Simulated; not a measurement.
# IAu, r2SCAN: a self-consistent calculation at fixed positions

Program: an electronic-structure code (development build), plane waves with its own PAW datasets. The cell is a known structure type with other elements put in, then strained and with its atoms displaced. It was generated, and needn't be a real material.

## Input

Lengths are in Å, energies in eV and positions fractional. Keys for the starting density, mixing and convergence are left out.

```yaml
crystal:
  lattice:
    - [3.976739, 0.034473, -0.024936]
    - [0.034473, 4.026956, 0.028847]
    - [-0.024936, 0.028847, 4.038054]
  atoms:
    - { symbol: I, position: [0.997186, 0.026917, 0.963962] }
    - { symbol: Au, position: [0.438626, 0.558447, 0.532964] }
kpoints:
  mp_grid: { grid: [5, 5, 5], shift: [0.0, 0.5, 0.5] }
magnetization:
  spin_polarized: false
scf:
  occupations: { method: fermi_dirac }
  lower_state_search: "off"
hamiltonian:
  pseudopotentials: { kind: paw }
  xc: r2scan
basis:
  ecutwfc: 500
```

## Result

- Free energy: -20690.1856 eV per cell, -10345.0928 eV per atom (its zero depends on the PAW datasets)
- Energy extrapolated to zero smearing: -20690.1715 eV per cell
- Valence electrons: 36
- k-points at the start of the run: 63
- Spin: not polarised

Electrons near each atom are the smooth valence density's integral over a sphere (radii in Å: I 1.40, Au 1.40). The spheres may overlap, only waves up to 11 Å⁻¹ are summed, and the values aren't ionic charges.

| Atom | Electrons |
|---|---|
| I 1 | 15.00 |
| Au 2 | 17.50 |

Long-wave Fourier components of the smooth valence density, as its integral over the cell times exp(-iG·r), in electrons:

| h k l | d, Å | Re | Im |
|---|---|---|---|
| 0 0 1 | 4.037 | -1.92 | 5.77 |
| 0 1 0 | 4.026 | -1.12 | 3.07 |
| 1 0 0 | 3.976 | -0.85 | -5.16 |
| 0 1 1 | 2.872 | 19.2 | -5.61 |
| 1 1 0 | 2.854 | 20.8 | -1.24 |
| 1 0 -1 | 2.851 | 18.7 | 4.31 |
| 0 1 -1 | 2.830 | 19.8 | -5.46 |
| 1 0 1 | 2.815 | 20.1 | 4.27 |
| 1 -1 0 | 2.805 | 17.4 | 9.35 |
| 1 1 1 | 2.332 | -1.08 | 2.28 |
| 1 1 -1 | 2.329 | -1.53 | -4.89 |
| 1 -1 -1 | 2.324 | 2.64 | -7.67 |
| 1 -1 1 | 2.283 | -0.52 | -1.50 |
| 0 0 2 | 2.019 | 12.5 | -0.08 |

This state isn't known to be the ground state.
